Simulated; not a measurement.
# Fe2Br2, PBEsol with spin-orbit coupling: a self-consistent calculation at fixed positions

Program: an electronic-structure code (development build), plane waves with its own PAW datasets. The cell is a known structure type with other elements put in, at an estimated volume. It was generated, and needn't be a real material.

## Input

Lengths are in Å, energies in eV and positions fractional. Keys for the starting density, mixing and convergence are left out.

```yaml
crystal:
  lattice:
    - [2.0004994, 3.4649631, 0.0]
    - [-2.0004994, 3.4649631, 0.0]
    - [0.0, 0.0, 6.5632136]
  atoms:
    - { symbol: Fe, position: [0.33333, 0.33334, 0.0], spin: 4, spin_axis: [0.0, 0.0, 1.0] }
    - { symbol: Fe, position: [0.66666, 0.66667, 0.5], spin: 4, spin_axis: [0.0, 0.0, 1.0] }
    - { symbol: Br, position: [0.33333, 0.33334, 0.385] }
    - { symbol: Br, position: [0.66666, 0.66667, 0.885] }
kpoints:
  mp_grid: { grid: [5, 5, 3], shift: [0.0, 0.0, 0.0] }
magnetization:
  noncollinear: true
  spin_orbit: true
scf:
  occupations: { method: fermi_dirac, width: 0.0346 }
hamiltonian:
  pseudopotentials: { kind: paw_fr }
  xc: pbesol
basis:
  ecutwfc: 420
```

## Result

- Free energy: -14369.8242 eV per cell, -3592.4561 eV per atom (its zero depends on the PAW datasets)
- Energy extrapolated to zero smearing: -14369.8103 eV per cell
- Valence electrons: 46
- k-points at the start of the run: 10
- Spin: spinor wavefunctions
- Total spin moment of the cell: about (0.0, 0.0, 6.0) μB

Electrons near each atom are the smooth valence density's integral over a sphere (radii in Å: Fe 1.40, Br 1.40). The spheres may overlap, only waves up to 11 Å⁻¹ are summed, and the values aren't ionic charges. The spin moments are the program's own, under a smooth weight round each atom that overlaps its neighbours', so an atom can show some of a neighbour's spin and they needn't add up to the total.

| Atom | Electrons | Spin moment (x, y, z), μB |
|---|---|---|
| Fe 1 | 15.41 | 0.00, 0.00, 2.69 |
| Fe 2 | 15.41 | 0.00, 0.00, 2.69 |
| Br 3 | 6.26 | 0.00, 0.00, 0.12 |
| Br 4 | 6.26 | 0.00, 0.00, 0.12 |

Long-wave Fourier components of the smooth valence density, as its integral over the cell times exp(-iG·r), in electrons:

| h k l | d, Å | Re | Im |
|---|---|---|---|
| 0 1 0 | 3.465 | -15.8 | 0.00 |
| 1 0 0 | 3.465 | -15.8 | 0.00 |
| 1 1 0 | 3.465 | -15.8 | 0.00 |
| 0 0 2 | 3.282 | 24.8 | 6.47 |
| 0 1 1 | 3.064 | -3.33 | -16.2 |
| 0 1 -1 | 3.064 | 3.33 | -16.2 |
| 1 0 1 | 3.064 | -3.33 | -16.2 |
| 1 0 -1 | 3.064 | 3.33 | -16.2 |
| 1 1 1 | 3.064 | 3.33 | 16.2 |
| 1 1 -1 | 3.064 | -3.33 | 16.2 |
| 0 1 2 | 2.383 | -10.1 | -1.57 |
| 0 1 -2 | 2.383 | -10.1 | 1.57 |
| 1 0 2 | 2.383 | -10.1 | -1.57 |
| 1 0 -2 | 2.383 | -10.1 | 1.57 |

This state isn't known to be the ground state.
